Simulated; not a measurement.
# Zr2Ni, PBE: a self-consistent calculation at fixed positions

Program: an electronic-structure code (development build), plane waves with its own PAW datasets. The cell is a known structure type with other elements put in, at an estimated volume. It was generated, and needn't be a real material.

## Input

Lengths are in Å, energies in eV and positions fractional. Keys for the starting density, mixing and convergence are left out.

```yaml
crystal:
  lattice:
    - [0.0, 3.192983, 0.0]
    - [3.192983, 0.0, 0.0]
    - [1.596492, 1.596492, -5.255596]
  atoms:
    - { symbol: Zr, position: [0.3446, 0.3446, 0.3108] }
    - { symbol: Zr, position: [0.6554, 0.6554, 0.6892] }
    - { symbol: Ni, position: [0.0, 0.0, 0.0] }
kpoints:
  mp_grid: { grid: [6, 6, 4], shift: [0.0, 0.0, 0.5] }
magnetization:
  spin_polarized: false
scf:
  occupations: { method: fermi_dirac }
  lower_state_search: "off"
hamiltonian:
  pseudopotentials: { kind: paw }
  xc: pbe
basis:
  ecutwfc: 420
```

## Result

- Free energy: -14208.1637 eV per cell, -4736.0546 eV per atom (its zero depends on the PAW datasets)
- Energy extrapolated to zero smearing: -14208.1168 eV per cell
- Valence electrons: 42
- k-points at the start of the run: 42
- Spin: not polarised

Electrons near each atom are the smooth valence density's integral over a sphere (radii in Å: Zr 1.40, Ni 1.38). The spheres may overlap, only waves up to 11 Å⁻¹ are summed, and the values aren't ionic charges.

| Atom | Electrons |
|---|---|
| Zr 1 | 10.18 |
| Zr 2 | 10.18 |
| Ni 3 | 17.66 |

Long-wave Fourier components of the smooth valence density, as the integral over the cell of the density times exp(-iG·r), in electrons:

| h k l | d, Å | Re | Im |
|---|---|---|---|
| 0 0 1 | 5.256 | 9.32 | 0.00 |
| 0 1 0 | 3.055 | 7.00 | 0.00 |
| 0 1 1 | 3.055 | 7.00 | 0.00 |
| 1 0 0 | 3.055 | 7.00 | 0.00 |
| 1 0 1 | 3.055 | 7.00 | 0.00 |
| 0 0 2 | 2.628 | 5.52 | 0.00 |
| 0 1 2 | 2.360 | 20.1 | 0.00 |
| 0 1 -1 | 2.360 | 20.1 | 0.00 |
| 1 0 2 | 2.360 | 20.1 | 0.00 |
| 1 0 -1 | 2.360 | 20.1 | 0.00 |
| 1 1 1 | 2.258 | 19.3 | 0.00 |
| 1 -1 0 | 2.258 | 19.3 | 0.00 |
| 1 1 0 | 2.075 | 8.25 | 0.00 |
| 1 1 2 | 2.075 | 8.25 | 0.00 |

This state isn't known to be the ground state. Spin polarisation was switched off, and a magnetic state may lie much lower.
